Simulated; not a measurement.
# Cu2Er, a composed functional: a self-consistent calculation at fixed positions

Program: an electronic-structure code (development build), plane waves with its own PAW datasets. The cell is a crystal's, with a point defect. It was generated, and needn't be a real material.

## Input

Lengths are in Å, energies in eV and positions fractional. Keys for the starting density, mixing and convergence are left out.

```yaml
crystal:
  lattice:
    - [6.888218, -0.135803, 0.133565]
    - [-0.067901, 3.497255, 0.108847]
    - [0.066782, 0.108847, 3.354578]
  atoms:
    - { symbol: Cu, position: [0.008703, 0.988603, 0.013938] }
    - { symbol: Cu, position: [0.486455, 0.022609, 0.993968] }
    - { symbol: Er, position: [0.265557, 0.525356, 0.525336] }
kpoints:
  mp_grid: { grid: [3, 5, 5], shift: [0.0, 0.5, 0.0] }
magnetization:
  spin_polarized: false
scf:
  occupations: { method: fermi_dirac, width: 0.0211 }
  lower_state_search: "off"
hamiltonian:
  pseudopotentials: { kind: paw }
  xc: { exchange: { rpbe: 0.61, b88: 0.39 }, correlation: lda }
basis:
  ecutwfc: 420
```

## Result

- Free energy: -25511.6602 eV per cell, -8503.8867 eV per atom (its zero depends on the PAW datasets)
- Energy extrapolated to zero smearing: -25511.6299 eV per cell
- Valence electrons: 60
- k-points at the start of the run: 38
- Spin: not polarised

Electrons near each atom are the smooth valence density's integral over a sphere (radii in Å: Cu 1.40, Er 1.40). The spheres may overlap, only waves up to 11 Å⁻¹ are summed, and the values aren't ionic charges.

| Atom | Electrons |
|---|---|
| Cu 1 | 18.21 |
| Cu 2 | 18.31 |
| Er 3 | 20.05 |

Long-wave Fourier components of the smooth valence density, as its integral over the cell times exp(-iG·r), in electrons:

| h k l | d, Å | Re | Im |
|---|---|---|---|
| 1 0 0 | 6.880 | -1.90 | -22.4 |
| 0 1 0 | 3.490 | 15.2 | 1.44 |
| 2 0 0 | 3.440 | 15.0 | 4.01 |
| 0 0 1 | 3.348 | 15.2 | 1.72 |
| 1 -1 0 | 3.165 | -0.66 | 9.67 |
| 1 1 0 | 3.062 | 3.78 | 15.2 |
| 1 0 1 | 3.060 | 3.71 | 10.3 |
| 1 0 -1 | 2.962 | -0.88 | 14.1 |
| 2 -1 0 | 2.502 | 38.5 | 1.21 |
| 0 1 1 | 2.498 | 38.6 | -5.59 |
| 2 0 1 | 2.450 | 37.6 | -4.25 |
| 2 1 0 | 2.401 | 37.6 | -4.44 |
| 2 0 -1 | 2.351 | 37.7 | 0.96 |
| 1 1 1 | 2.349 | -4.94 | -11.9 |

This state isn't known to be the ground state.
